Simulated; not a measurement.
# Nb2O6Li2, r2SCAN: a self-consistent calculation at fixed positions

Program: an electronic-structure code (development build), plane waves with its own PAW datasets. The cell is strained, with displaced atoms. It was generated, and needn't be a real material.

## Input

Lengths are in Å, energies in eV and positions fractional. Keys for the starting density, mixing and convergence are left out.

```yaml
crystal:
  lattice:
    - [2.624813, 4.544002, -0.010381]
    - [-2.648138, 4.557468, -0.02514]
    - [0.020935, -3.05211, 4.687631]
  atoms:
    - { symbol: Nb, position: [0.990518, 0.016409, 0.998804] }
    - { symbol: Nb, position: [0.491501, 0.486297, 0.484479] }
    - { symbol: O, position: [0.148058, 0.343287, 0.196117] }
    - { symbol: O, position: [0.720197, 0.105969, 0.184772] }
    - { symbol: O, position: [0.36461, 0.71346, 0.210243] }
    - { symbol: O, position: [0.257171, 0.822343, 0.69937] }
    - { symbol: O, position: [0.830836, 0.643823, 0.737413] }
    - { symbol: O, position: [0.642988, 0.222019, 0.727565] }
    - { symbol: Li, position: [0.268667, 0.282998, 0.818966] }
    - { symbol: Li, position: [0.738168, 0.813524, 0.326028] }
kpoints:
  mp_grid: { grid: [4, 4, 4], shift: [0.5, 0.0, 0.0] }
magnetization:
  spin_polarized: false
scf:
  occupations: { method: fermi_dirac, width: 0.0468 }
  lower_state_search: "off"
hamiltonian:
  pseudopotentials: { kind: paw }
  xc: r2scan
basis:
  ecutwfc: 500
```

## Result

- Free energy: -12960.3064 eV per cell, -1296.0306 eV per atom (its zero depends on the PAW datasets)
- Energy extrapolated to zero smearing: -12960.3064 eV per cell
- Valence electrons: 68
- k-points at the start of the run: 32
- Spin: not polarised

Electrons near each atom are the smooth valence density's integral over a sphere (radii in Å: Nb 1.40, O 0.95, Li 1.40). The spheres may overlap, only waves up to 11 Å⁻¹ are summed, and the values aren't ionic charges.

| Atom | Electrons |
|---|---|
| Nb 1 | 11.88 |
| Nb 2 | 12.08 |
| O 3 | 5.84 |
| O 4 | 5.80 |
| O 5 | 5.75 |
| O 6 | 5.81 |
| O 7 | 5.76 |
| O 8 | 5.80 |
| Li 9 | 2.88 |
| Li 10 | 3.01 |

Long-wave Fourier components of the smooth valence density, as its integral over the cell times exp(-iG·r), in electrons:

| h k l | d, Å | Re | Im |
|---|---|---|---|
| 0 0 1 | 4.676 | 2.40 | -0.19 |
| 1 1 -1 | 4.338 | -2.02 | -0.15 |
| 0 1 0 | 4.336 | 0.35 | -0.51 |
| 1 0 0 | 4.331 | -2.77 | 0.57 |
| 0 1 -1 | 3.846 | 17.5 | -4.07 |
| 1 0 -1 | 3.817 | 19.2 | -1.65 |
| 1 1 0 | 3.804 | 16.8 | 4.49 |
| 1 1 -2 | 2.788 | 10.9 | 2.85 |
| 1 0 1 | 2.779 | 9.65 | 0.29 |
| 0 1 1 | 2.771 | 9.66 | -4.16 |
| 1 -1 0 | 2.636 | 4.53 | 4.30 |
| 1 2 -1 | 2.635 | 3.82 | -1.40 |
| 2 1 -1 | 2.624 | 2.91 | 1.19 |
| 0 1 -2 | 2.401 | 0.97 | -0.13 |

This state isn't known to be the ground state.
